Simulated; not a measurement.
# Ni4Hg2Se6, r2SCAN: a self-consistent calculation at fixed positions

Program: an electronic-structure code (development build), plane waves with its own PAW datasets. The cell is a known structure type with other elements put in, at an estimated volume. It was generated, and needn't be a real material.

## Input

Lengths are in Å, energies in eV and positions fractional. Keys for the starting density, mixing and convergence are left out.

```yaml
crystal:
  lattice:
    - [7.255859, 0.0, 0.0]
    - [0.0, 7.255859, 0.0]
    - [0.0, 0.0, 5.22931]
  atoms:
    - { symbol: Ni, position: [0.0, 0.0, 0.0] }
    - { symbol: Ni, position: [0.5, 0.0, 0.0] }
    - { symbol: Ni, position: [0.0, 0.5, 0.0] }
    - { symbol: Ni, position: [0.5, 0.5, 0.0] }
    - { symbol: Hg, position: [0.33333, 0.66667, 0.3507] }
    - { symbol: Hg, position: [0.66667, 0.33333, 0.6493] }
    - { symbol: Se, position: [0.8196, 0.1804, 0.2492] }
    - { symbol: Se, position: [0.8196, 0.6392, 0.2492] }
    - { symbol: Se, position: [0.3608, 0.1804, 0.2492] }
    - { symbol: Se, position: [0.1804, 0.8196, 0.7508] }
    - { symbol: Se, position: [0.6392, 0.8196, 0.7508] }
    - { symbol: Se, position: [0.1804, 0.3608, 0.7508] }
kpoints:
  mp_grid: { grid: [3, 3, 4], shift: [0.0, 0.0, 0.0] }
magnetization:
  spin_polarized: false
scf:
  occupations: { method: fermi_dirac, width: 0.0104 }
  lower_state_search: "off"
hamiltonian:
  pseudopotentials: { kind: paw }
  xc: r2scan
basis:
  ecutwfc: 500
```

## Result

- Free energy: -83900.3733 eV per cell, -6991.6978 eV per atom (its zero depends on the PAW datasets)
- Energy extrapolated to zero smearing: -83900.3702 eV per cell
- Valence electrons: 208
- k-points at the start of the run: 14
- Spin: not polarised

Electrons near each atom are the smooth valence density's integral over a sphere (radii in Å: Ni 1.38, Hg 1.40, Se 1.40). The spheres may overlap, only waves up to 11 Å⁻¹ are summed, and the values aren't ionic charges.

| Atom | Electrons |
|---|---|
| Ni 1 | 17.37 |
| Ni 2 | 17.86 |
| Ni 3 | 17.86 |
| Ni 4 | 17.19 |
| Hg 5 | 18.57 |
| Hg 6 | 18.57 |
| Se 7 | 14.93 |
| Se 8 | 15.02 |
| Se 9 | 15.02 |
| Se 10 | 14.93 |
| Se 11 | 15.02 |
| Se 12 | 15.02 |

Long-wave Fourier components of the smooth valence density, as its integral over the cell times exp(-iG·r), in electrons:

| h k l | d, Å | Re | Im |
|---|---|---|---|
| 0 1 0 | 7.256 | -12.2 | 0.00 |
| 1 0 0 | 7.256 | -12.2 | 0.00 |
| 0 0 1 | 5.229 | 45.3 | 0.00 |
| 1 1 0 | 5.131 | 7.74 | 0.00 |
| 1 -1 0 | 5.131 | -11.0 | 0.00 |
| 0 1 1 | 4.242 | 3.83 | 0.00 |
| 0 1 -1 | 4.242 | 14.5 | 0.00 |
| 1 0 1 | 4.242 | 14.5 | 0.00 |
| 1 0 -1 | 4.242 | 3.83 | 0.00 |
| 1 1 1 | 3.662 | -17.1 | 0.00 |
| 1 1 -1 | 3.662 | -17.1 | 0.00 |
| 1 -1 1 | 3.662 | 3.11 | 0.00 |
| 1 -1 -1 | 3.662 | 13.5 | 0.00 |
| 0 2 0 | 3.628 | 9.22 | 0.00 |

This state isn't known to be the ground state.
